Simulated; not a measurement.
# VF6Cs2Tl, PBE: a self-consistent calculation at fixed positions

Program: an electronic-structure code (development build), plane waves with its own PAW datasets. The cell matches entry 1534151 of the Crystallography Open Database, at 1.002 times its volume per atom.

## Input

Lengths are in Å, energies in eV and positions fractional. Keys for the starting density, mixing and convergence are left out.

```yaml
crystal:
  lattice:
    - [0.0, 4.620374, 4.620374]
    - [4.620374, 0.0, 4.620374]
    - [4.620374, 4.620374, 0.0]
  atoms:
    - { symbol: V, position: [0.0, 0.0, 0.0] }
    - { symbol: F, position: [0.79, 0.21, 0.21] }
    - { symbol: F, position: [0.21, 0.79, 0.21] }
    - { symbol: F, position: [0.21, 0.79, 0.79] }
    - { symbol: F, position: [0.79, 0.21, 0.79] }
    - { symbol: F, position: [0.21, 0.21, 0.79] }
    - { symbol: F, position: [0.79, 0.79, 0.21] }
    - { symbol: Cs, position: [0.25, 0.25, 0.25] }
    - { symbol: Cs, position: [0.75, 0.75, 0.75] }
    - { symbol: Tl, position: [0.5, 0.5, 0.5] }
kpoints:
  mp_grid: { grid: [4, 4, 4], shift: [0.0, 0.0, 0.0] }
magnetization:
  spin_polarized: false
scf:
  occupations: { method: fermi_dirac, width: 0.0166 }
  lower_state_search: "off"
hamiltonian:
  pseudopotentials: { kind: paw }
  xc: pbe
basis:
  ecutwfc: 420
```

## Result

- Free energy: -30557.2403 eV per cell, -3055.7240 eV per atom (its zero depends on the PAW datasets)
- Energy extrapolated to zero smearing: -30557.2154 eV per cell
- Valence electrons: 86
- k-points at the start of the run: 8
- Spin: not polarised

Electrons near each atom are the smooth valence density's integral over a sphere (radii in Å: V 1.40, F 0.96, Cs 1.40, Tl 1.40). The spheres may overlap, only waves up to 11 Å⁻¹ are summed, and the values aren't ionic charges.

| Atom | Electrons |
|---|---|
| V 1 | 13.01 |
| F 2 | 6.71 |
| F 3 | 6.71 |
| F 4 | 6.71 |
| F 5 | 6.71 |
| F 6 | 6.71 |
| F 7 | 6.71 |
| Cs 8 | 6.69 |
| Cs 9 | 6.69 |
| Tl 10 | 11.16 |

Long-wave Fourier components of the smooth valence density, as its integral over the cell times exp(-iG·r), in electrons:

| h k l | d, Å | Re | Im |
|---|---|---|---|
| 0 0 1 | 5.335 | 10.4 | 0.00 |
| 0 1 0 | 5.335 | 10.4 | 0.00 |
| 1 0 0 | 5.335 | 10.4 | 0.00 |
| 1 1 1 | 5.335 | 10.4 | 0.00 |
| 0 1 1 | 4.620 | 23.5 | 0.00 |
| 1 0 1 | 4.620 | 23.5 | 0.00 |
| 1 1 0 | 4.620 | 23.5 | 0.00 |
| 1 2 1 | 3.267 | 14.6 | 0.00 |
| 2 1 1 | 3.267 | 14.6 | 0.00 |
| 0 1 -1 | 3.267 | 14.6 | 0.00 |
| 1 0 -1 | 3.267 | 14.6 | 0.00 |
| 1 1 2 | 3.267 | 14.6 | 0.00 |
| 1 -1 0 | 3.267 | 14.6 | 0.00 |
| 0 1 2 | 2.786 | -0.60 | 0.00 |

This state isn't known to be the ground state.
